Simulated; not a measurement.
# C4Hg2N4Se4, PBE: a self-consistent calculation at fixed positions

Program: an electronic-structure code (development build), plane waves with its own PAW datasets. The cell is a slab in vacuum. It was generated, and needn't be a real material.

## Input

Lengths are in Å, energies in eV and positions fractional. Keys for the starting density, mixing and convergence are left out.

```yaml
crystal:
  lattice:
    - [4.149678, 0.0, 0.0]
    - [-2.028307, 5.557714, 0.0]
    - [0.0, 0.0, 23.754592]
  atoms:
    - { symbol: C, position: [0.280935, 0.56156, 0.077516] }
    - { symbol: C, position: [0.345201, 0.663014, 0.352202] }
    - { symbol: C, position: [0.791152, 0.557011, 0.200601] }
    - { symbol: C, position: [0.847191, 0.672526, 0.478867] }
    - { symbol: Hg, position: [0.024863, 0.052886, 0.137743] }
    - { symbol: Hg, position: [0.098705, 0.170348, 0.417186] }
    - { symbol: "N", position: [0.393619, 0.749949, 0.093054] }
    - { symbol: "N", position: [0.431712, 0.855736, 0.3671] }
    - { symbol: "N", position: [0.673398, 0.355014, 0.184912] }
    - { symbol: "N", position: [0.731539, 0.480353, 0.46169] }
    - { symbol: Se, position: [0.140476, 0.276675, 0.050547] }
    - { symbol: Se, position: [0.20366, 0.389051, 0.325334] }
    - { symbol: Se, position: [0.952181, 0.845888, 0.224429] }
    - { symbol: Se, position: [0.976192, 0.965802, 0.502246] }
kpoints:
  mp_grid: { grid: [5, 3, 1], shift: [0.5, 0.5, 0.0] }
magnetization:
  spin_polarized: false
scf:
  occupations: { method: fermi_dirac }
  lower_state_search: "off"
hamiltonian:
  pseudopotentials: { kind: paw }
  xc: pbe
basis:
  ecutwfc: 420
```

## Result

- Free energy: -52035.5351 eV per cell, -3716.8239 eV per atom (its zero depends on the PAW datasets)
- Energy extrapolated to zero smearing: -52035.5351 eV per cell
- Valence electrons: 140
- k-points at the start of the run: 8
- Spin: not polarised

Electrons near each atom are the smooth valence density's integral over a sphere (radii in Å: C 1.06, Hg 1.40, N 1.02, Se 1.40). The spheres may overlap, only waves up to 11 Å⁻¹ are summed, and the values aren't ionic charges.

| Atom | Electrons |
|---|---|
| C 1 | 5.11 |
| C 2 | 5.16 |
| C 3 | 4.83 |
| C 4 | 4.95 |
| Hg 5 | 18.65 |
| Hg 6 | 18.64 |
| N 7 | 5.42 |
| N 8 | 5.38 |
| N 9 | 5.22 |
| N 10 | 5.32 |
| Se 11 | 15.51 |
| Se 12 | 15.58 |
| Se 13 | 15.55 |
| Se 14 | 15.55 |

Long-wave Fourier components of the smooth valence density, as its integral over the cell times exp(-iG·r), in electrons:

| h k l | d, Å | Re | Im |
|---|---|---|---|
| 0 0 1 | 23.755 | -13.5 | -81.0 |
| 0 0 2 | 11.877 | 15.0 | -6.00 |
| 0 0 3 | 7.918 | -21.9 | -37.3 |
| 0 0 4 | 5.939 | -5.18 | 5.33 |
| 0 1 0 | 5.558 | 19.1 | -16.9 |
| 0 1 1 | 5.412 | -12.7 | -9.64 |
| 0 1 -1 | 5.412 | 0.47 | 2.75 |
| 0 1 2 | 5.034 | 16.0 | -28.8 |
| 0 1 -2 | 5.034 | 2.78 | -1.29 |
| 0 0 5 | 4.751 | -6.75 | -5.66 |
| 0 1 3 | 4.549 | -57.7 | -20.1 |
| 0 1 -3 | 4.549 | -4.77 | -9.20 |
| 0 1 4 | 4.058 | -6.36 | 34.6 |
| 0 1 -4 | 4.058 | 4.50 | -4.38 |

This state isn't known to be the ground state.
